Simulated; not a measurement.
# Na2As4Sn2Cs4, a composed functional: a self-consistent calculation at fixed positions

Program: an electronic-structure code (development build), plane waves with its own PAW datasets. The cell is a known structure type with other elements put in, at an estimated volume, with no exact symmetry. It was generated, and needn't be a real material.

## Input

Lengths are in Å, energies in eV and positions fractional. Keys for the starting density, mixing and convergence are left out.

```yaml
crystal:
  lattice:
    - [-0.044563, 0.0286736, 7.06742165]
    - [7.24644969, -0.01459431, -0.04448369]
    - [3.62902914, 8.25620297, -3.52363827]
  atoms:
    - { symbol: Na, position: [0.24743, 0.006803, 0.011882] }
    - { symbol: Na, position: [0.765408, 0.987323, 0.016979] }
    - { symbol: As, position: [0.603137, 0.619884, 0.20882] }
    - { symbol: As, position: [0.400783, 0.398273, 0.792593] }
    - { symbol: As, position: [0.899612, 0.815422, 0.801636] }
    - { symbol: As, position: [0.085378, 0.175901, 0.206902] }
    - { symbol: Sn, position: [0.76827, 0.501186, 0.01303] }
    - { symbol: Sn, position: [0.258382, 0.506388, 0.988625] }
    - { symbol: Cs, position: [0.810468, 0.419893, 0.644786] }
    - { symbol: Cs, position: [0.17665, 0.566677, 0.349331] }
    - { symbol: Cs, position: [0.680741, 0.058454, 0.352412] }
    - { symbol: Cs, position: [0.317779, 0.934776, 0.637347] }
kpoints:
  mp_grid: { grid: [3, 3, 2], shift: [0.0, 0.0, 0.0] }
magnetization:
  spin_polarized: false
scf:
  occupations: { method: fermi_dirac }
  lower_state_search: "off"
hamiltonian:
  pseudopotentials: { kind: paw }
  xc: { exchange: { slater: 0.41, rpbe: 0.59 }, correlation: pbe }
basis:
  ecutwfc: 420
```

## Result

- Free energy: -56420.1319 eV per cell, -4701.6777 eV per atom (its zero depends on the PAW datasets)
- Energy extrapolated to zero smearing: -56420.0708 eV per cell
- Valence electrons: 142
- k-points at the start of the run: 10
- Spin: not polarised

Electrons near each atom are the smooth valence density's integral over a sphere (radii in Å: Na 1.40, As 1.40, Sn 1.40, Cs 1.40). The spheres may overlap, only waves up to 11 Å⁻¹ are summed, and the values aren't ionic charges.

| Atom | Electrons |
|---|---|
| Na 1 | 8.24 |
| Na 2 | 8.26 |
| As 3 | 13.88 |
| As 4 | 13.88 |
| As 5 | 13.89 |
| As 6 | 13.90 |
| Sn 7 | 12.12 |
| Sn 8 | 12.11 |
| Cs 9 | 6.69 |
| Cs 10 | 6.70 |
| Cs 11 | 6.69 |
| Cs 12 | 6.69 |

Long-wave Fourier components of the smooth valence density, as its integral over the cell times exp(-iG·r), in electrons:

| h k l | d, Å | Re | Im |
|---|---|---|---|
| 0 0 1 | 8.278 | 39.8 | -2.42 |
| 0 1 0 | 6.648 | -17.1 | 2.17 |
| 0 1 1 | 6.628 | -16.7 | -1.11 |
| 1 0 0 | 6.518 | 2.36 | 1.45 |
| 1 0 -1 | 6.481 | -0.29 | 2.18 |
| 1 -1 -1 | 5.091 | -0.43 | 0.08 |
| 1 1 0 | 5.028 | 1.95 | -0.64 |
| 0 1 -1 | 4.399 | -2.52 | 4.48 |
| 0 1 2 | 4.382 | -2.62 | -2.77 |
| 1 0 1 | 4.366 | 5.30 | -0.88 |
| 1 -1 0 | 4.353 | 31.0 | 1.62 |
| 1 0 -2 | 4.333 | -1.89 | -1.38 |
| 1 -1 -2 | 4.320 | -26.2 | -3.92 |
| 1 1 1 | 4.303 | -31.4 | 1.90 |

This state isn't known to be the ground state.
